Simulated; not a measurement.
# KNiH3, PBEsol: a self-consistent calculation at fixed positions

Program: an electronic-structure code (development build), plane waves with its own PAW datasets. The cell is a known structure type with other elements put in, at an estimated volume. It was generated, and needn't be a real material.

## Input

Lengths are in Å, energies in eV and positions fractional. Keys for the starting density, mixing and convergence are left out.

```yaml
crystal:
  lattice:
    - [2.758845, 1.592822, 2.987962]
    - [-2.758845, 1.592822, 2.987962]
    - [0.0, -3.185645, 2.987962]
  atoms:
    - { symbol: K, position: [0.5, 0.5, 0.5] }
    - { symbol: Ni, position: [0.0642, 0.0641, 0.0642] }
    - { symbol: H, position: [0.93183, 0.93179, 0.33146] }
    - { symbol: H, position: [0.33146, 0.93183, 0.93179] }
    - { symbol: H, position: [0.93179, 0.33146, 0.93183] }
kpoints:
  mp_grid: { grid: [4, 4, 4], shift: [0.0, 0.0, 0.0] }
magnetization:
  spin_polarized: false
scf:
  occupations: { method: fermi_dirac }
  lower_state_search: "off"
hamiltonian:
  pseudopotentials: { kind: paw }
  xc: pbesol
basis:
  ecutwfc: 420
```

## Result

- Free energy: -7364.1372 eV per cell, -1472.8274 eV per atom (its zero depends on the PAW datasets)
- Energy extrapolated to zero smearing: -7364.0745 eV per cell
- Valence electrons: 30
- k-points at the start of the run: 36
- Spin: not polarised

Electrons near each atom are the smooth valence density's integral over a sphere (radii in Å: K 1.40, Ni 1.38, H 0.66). The spheres may overlap, only waves up to 11 Å⁻¹ are summed, and the values aren't ionic charges.

| Atom | Electrons |
|---|---|
| K 1 | 7.82 |
| Ni 2 | 18.51 |
| H 3 | 0.85 |
| H 4 | 0.85 |
| H 5 | 0.85 |

Long-wave Fourier components of the smooth valence density, as its integral over the cell times exp(-iG·r), in electrons:

| h k l | d, Å | Re | Im |
|---|---|---|---|
| 0 0 1 | 4.217 | 8.92 | -6.08 |
| 0 1 0 | 4.217 | 8.93 | -6.07 |
| 1 0 0 | 4.217 | 8.92 | -6.08 |
| 1 1 0 | 3.269 | 15.5 | -11.1 |
| 0 1 1 | 3.269 | 15.5 | -11.1 |
| 1 0 1 | 3.269 | 15.5 | -11.1 |
| 1 1 1 | 2.988 | 0.39 | -14.6 |
| 0 1 -1 | 2.759 | 17.2 | 0.01 |
| 1 0 -1 | 2.759 | 17.2 | 0.00 |
| 1 -1 0 | 2.759 | 17.2 | -0.01 |
| 1 1 -1 | 2.309 | 5.91 | -5.43 |
| 1 -1 1 | 2.309 | 5.90 | -5.45 |
| 1 -1 -1 | 2.309 | 5.91 | 5.43 |
| 0 0 2 | 2.108 | 11.2 | -6.76 |

This state isn't known to be the ground state.
